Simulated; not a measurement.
# SrMg, PBE: a self-consistent calculation at fixed positions

Program: an electronic-structure code (development build), plane waves with its own PAW datasets. The cell is strained, with displaced atoms. It was generated, and needn't be a real material.

## Input

Lengths are in Å, energies in eV and positions fractional. Keys for the starting density, mixing and convergence are left out.

```yaml
crystal:
  lattice:
    - [3.975874, 0.074047, -0.070163]
    - [0.074047, 3.990308, 0.02856]
    - [-0.070163, 0.02856, 3.913195]
  atoms:
    - { symbol: Sr, position: [0.521146, 0.496319, 0.479479] }
    - { symbol: Mg, position: [0.025314, 0.991406, 0.989518] }
kpoints:
  mp_grid: { grid: [5, 5, 5], shift: [0.0, 0.0, 0.0] }
magnetization:
  spin_polarized: false
scf:
  occupations: { method: gaussian, width: 0.1374 }
  lower_state_search: "off"
hamiltonian:
  pseudopotentials: { kind: paw }
  xc: pbe
basis:
  ecutwfc: 420
```

## Result

- Free energy: -5468.0267 eV per cell, -2734.0134 eV per atom (its zero depends on the PAW datasets)
- Energy extrapolated to zero smearing: -5468.0206 eV per cell
- Valence electrons: 20
- k-points at the start of the run: 63
- Spin: not polarised

Electrons near each atom are the smooth valence density's integral over a sphere (radii in Å: Sr 1.40, Mg 1.40). The spheres may overlap, only waves up to 11 Å⁻¹ are summed, and the values aren't ionic charges.

| Atom | Electrons |
|---|---|
| Sr 1 | 8.07 |
| Mg 2 | 8.89 |

Long-wave Fourier components of the smooth valence density, as its integral over the cell times exp(-iG·r), in electrons:

| h k l | d, Å | Re | Im |
|---|---|---|---|
| 0 1 0 | 3.988 | 1.88 | 0.29 |
| 1 0 0 | 3.972 | 1.86 | -0.46 |
| 0 0 1 | 3.911 | 1.97 | -0.25 |
| 1 1 0 | 2.869 | 11.2 | -1.20 |
| 1 0 -1 | 2.838 | 10.8 | -2.64 |
| 0 1 1 | 2.814 | 11.0 | 1.46 |
| 0 1 -1 | 2.771 | 11.0 | -0.52 |
| 1 -1 0 | 2.763 | 10.7 | -2.08 |
| 1 0 1 | 2.738 | 10.8 | -0.65 |
| 1 1 -1 | 2.330 | 2.94 | -0.28 |
| 1 1 1 | 2.297 | 2.98 | -0.30 |
| 1 -1 -1 | 2.296 | 2.87 | -0.80 |
| 1 -1 1 | 2.220 | 3.03 | -0.81 |
| 0 2 0 | 1.994 | 8.03 | 0.73 |

This state isn't known to be the ground state.
